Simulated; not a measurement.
# Fe8Ni8Ge8, PBE +U: a self-consistent calculation at fixed positions

Program: an electronic-structure code (development build), plane waves with its own PAW datasets. The cell is a known structure type with other elements put in, at an estimated volume. It was generated, and needn't be a real material.

## Input

Lengths are in Å, energies in eV and positions fractional. Keys for the starting density, mixing and convergence are left out.

```yaml
crystal:
  lattice:
    - [6.058973, 0.0, 6.928924]
    - [0.0, 3.618031, 0.0]
    - [6.058973, 0.0, -6.928924]
  atoms:
    - { symbol: Fe, position: [0.347225, 0.25, 0.670665], spin: 4.0 }
    - { symbol: Fe, position: [0.847225, 0.25, 0.170665], spin: 4.0 }
    - { symbol: Fe, position: [0.329335, 0.75, 0.152775], spin: 4.0 }
    - { symbol: Fe, position: [0.829335, 0.75, 0.652775], spin: 4.0 }
    - { symbol: Fe, position: [0.170665, 0.25, 0.347225], spin: -4.0 }
    - { symbol: Fe, position: [0.670665, 0.25, 0.847225], spin: 4.0 }
    - { symbol: Fe, position: [0.152775, 0.75, 0.829335], spin: 4.0 }
    - { symbol: Fe, position: [0.652775, 0.75, 0.329335], spin: -4.0 }
    - { symbol: Ni, position: [0.1133, 0.25, 0.04408], spin: 2.0 }
    - { symbol: Ni, position: [0.6133, 0.25, 0.54408], spin: 2.0 }
    - { symbol: Ni, position: [0.45592, 0.75, 0.8867], spin: -2.0 }
    - { symbol: Ni, position: [0.95592, 0.75, 0.3867], spin: -2.0 }
    - { symbol: Ni, position: [0.04408, 0.25, 0.6133], spin: -2.0 }
    - { symbol: Ni, position: [0.54408, 0.25, 0.1133], spin: -2.0 }
    - { symbol: Ni, position: [0.3867, 0.75, 0.45592], spin: 2.0 }
    - { symbol: Ni, position: [0.8867, 0.75, 0.95592], spin: 2.0 }
    - { symbol: Ge, position: [0.33154, 0.25, 0.94843] }
    - { symbol: Ge, position: [0.83154, 0.25, 0.44843] }
    - { symbol: Ge, position: [0.05157, 0.75, 0.16846] }
    - { symbol: Ge, position: [0.55157, 0.75, 0.66846] }
    - { symbol: Ge, position: [0.44843, 0.25, 0.33154] }
    - { symbol: Ge, position: [0.94843, 0.25, 0.83154] }
    - { symbol: Ge, position: [0.16846, 0.75, 0.55157] }
    - { symbol: Ge, position: [0.66846, 0.75, 0.05157] }
kpoints:
  mp_grid: { grid: [2, 5, 2], shift: [0.0, 0.5, 0.0] }
magnetization:
  spin_polarized: true
scf:
  occupations: { method: fermi_dirac }
hamiltonian:
  pseudopotentials: { kind: paw }
  xc: pbe
  hubbard:
    sites:
      - { species: Fe, l: d, u_eff: 5.69 }
      - { species: Ni, l: d, u_eff: 5.78 }
    projectors: all-electron-ortho-atomic
basis:
  ecutwfc: 420
```

## Result

- Free energy: -116881.3826 eV per cell, -4870.0576 eV per atom (its zero depends on the PAW datasets)
- Energy extrapolated to zero smearing: -116881.2630 eV per cell
- Valence electrons: 384
- k-points at the start of the run: 12 (the crystal's symmetry wasn't imposed)
- Spin: collinear

Electrons near each atom are the smooth valence density's integral over a sphere (radii in Å: Fe 1.40, Ni 1.38, Ge 1.40). The spheres may overlap, only waves up to 11 Å⁻¹ are summed, and the values aren't ionic charges. The spin moments are the program's own, from other spheres that don't overlap.

| Atom | Electrons | Spin moment, μB |
|---|---|---|
| Fe 1 | 15.50 | 2.86 |
| Fe 2 | 15.51 | 2.85 |
| Fe 3 | 15.51 | 2.84 |
| Fe 4 | 15.50 | 2.87 |
| Fe 5 | 15.51 | -2.86 |
| Fe 6 | 15.50 | 2.88 |
| Fe 7 | 15.50 | 2.89 |
| Fe 8 | 15.51 | -2.87 |
| Ni 9 | 18.27 | -0.03 |
| Ni 10 | 18.27 | -0.03 |
| Ni 11 | 18.27 | -0.05 |
| Ni 12 | 18.27 | 0.00 |
| Ni 13 | 18.27 | 0.02 |
| Ni 14 | 18.27 | -0.03 |
| Ni 15 | 18.27 | -0.01 |
| Ni 16 | 18.27 | 0.00 |
| Ge 17 | 13.56 | -0.04 |
| Ge 18 | 13.55 | 0.00 |
| Ge 19 | 13.56 | -0.01 |
| Ge 20 | 13.55 | -0.04 |
| Ge 21 | 13.56 | -0.01 |
| Ge 22 | 13.55 | -0.04 |
| Ge 23 | 13.55 | -0.01 |
| Ge 24 | 13.55 | -0.03 |

Long-wave Fourier components of the smooth valence density, as the integral over the cell of the density times exp(-iG·r), in electrons:

| h k l | d, Å | Re | Im |
|---|---|---|---|
| 0 0 2 | 4.561 | 28.1 | 0.00 |
| 2 0 0 | 4.561 | 28.1 | 0.00 |
| 2 0 -1 | 4.316 | -0.01 | 0.02 |
| 2 0 -2 | 3.465 | 24.6 | -0.01 |
| 1 -1 0 | 3.363 | 0.00 | 0.02 |
| 1 1 -1 | 3.207 | -16.7 | 0.00 |
| 1 -1 -1 | 3.207 | 16.7 | -0.01 |
| 0 0 3 | 3.041 | 0.01 | -0.03 |
| 2 0 2 | 3.030 | -26.5 | 0.00 |
| 1 0 -3 | 3.007 | 2.82 | 0.00 |
| 3 0 -1 | 3.007 | -2.82 | -0.01 |
| 0 1 2 | 2.834 | -22.0 | 0.00 |
| 0 1 -2 | 2.834 | 22.0 | 0.00 |
| 2 1 0 | 2.834 | -22.0 | 0.00 |

This state isn't known to be the ground state.
